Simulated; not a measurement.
# Cs2Cl4Ag2, PBE: a self-consistent calculation at fixed positions

Program: an electronic-structure code (development build), plane waves with its own PAW datasets. The cell is a crystal's, with a point defect. It was generated, and needn't be a real material.

## Input

Lengths are in Å, energies in eV and positions fractional. Keys for the starting density, mixing and convergence are left out.

```yaml
crystal:
  lattice:
    - [0.043766, 4.468963, 0.028821]
    - [9.542141, -2.139332, -0.311009]
    - [0.177324, -0.037461, -5.758904]
  atoms:
    - { symbol: Cs, position: [0.583672, 0.15644, 0.75342] }
    - { symbol: Cs, position: [0.418541, 0.838935, 0.24697] }
    - { symbol: Cl, position: [0.198153, 0.409106, 0.234091] }
    - { symbol: Ag, position: [0.786681, 0.594581, 0.765388] }
    - { symbol: Cl, position: [0.965191, 0.84965, 0.753173] }
    - { symbol: Cl, position: [0.056057, 0.13908, 0.233421] }
    - { symbol: Ag, position: [0.260814, 0.447934, 0.737405] }
    - { symbol: Cl, position: [0.791196, 0.561676, 0.252162] }
kpoints:
  mp_grid: { grid: [4, 2, 3], shift: [0.0, 0.0, 0.0] }
magnetization:
  spin_polarized: true
scf:
  occupations: { method: fermi_dirac }
hamiltonian:
  pseudopotentials: { kind: paw }
  xc: pbe
total_charge: 1
basis:
  ecutwfc: 420
```

## Result

- Free energy: -30850.9608 eV per cell, -3856.3701 eV per atom (its zero depends on the PAW datasets)
- Energy extrapolated to zero smearing: -30850.9087 eV per cell
- Valence electrons: 83
- k-points at the start of the run: 14
- Spin: collinear, with every site's spin moment under 0.01 μB

Electrons near each atom are the smooth valence density's integral over a sphere (radii in Å: Cs 1.40, Cl 1.28, Ag 1.40). The spheres may overlap, only waves up to 11 Å⁻¹ are summed, and the values aren't ionic charges.

| Atom | Electrons |
|---|---|
| Cs 1 | 6.65 |
| Cs 2 | 6.67 |
| Cl 3 | 5.98 |
| Ag 4 | 17.95 |
| Cl 5 | 6.18 |
| Cl 6 | 6.07 |
| Ag 7 | 17.87 |
| Cl 8 | 6.05 |

Long-wave Fourier components of the smooth valence density, as its integral over the cell times exp(-iG·r), in electrons:

| h k l | d, Å | Re | Im |
|---|---|---|---|
| 0 1 0 | 9.549 | -27.0 | 3.75 |
| 0 0 1 | 5.750 | 1.79 | 21.7 |
| 0 1 1 | 5.067 | -3.62 | -18.5 |
| 0 1 -1 | 4.796 | 3.88 | 19.5 |
| 0 2 0 | 4.774 | 17.3 | -4.25 |
| 1 0 0 | 4.370 | 6.25 | -0.73 |
| 1 -1 0 | 4.331 | 12.4 | -1.11 |
| 0 2 1 | 3.791 | 4.08 | 9.48 |
| 1 1 0 | 3.693 | -17.3 | 3.22 |
| 1 -2 0 | 3.623 | -26.6 | -1.66 |
| 0 2 -1 | 3.566 | -4.62 | -13.1 |
| 1 -1 -1 | 3.506 | -8.03 | -9.86 |
| 1 0 1 | 3.480 | -4.80 | 1.89 |
| 1 0 -1 | 3.478 | 6.50 | 1.74 |

This state isn't known to be the ground state.
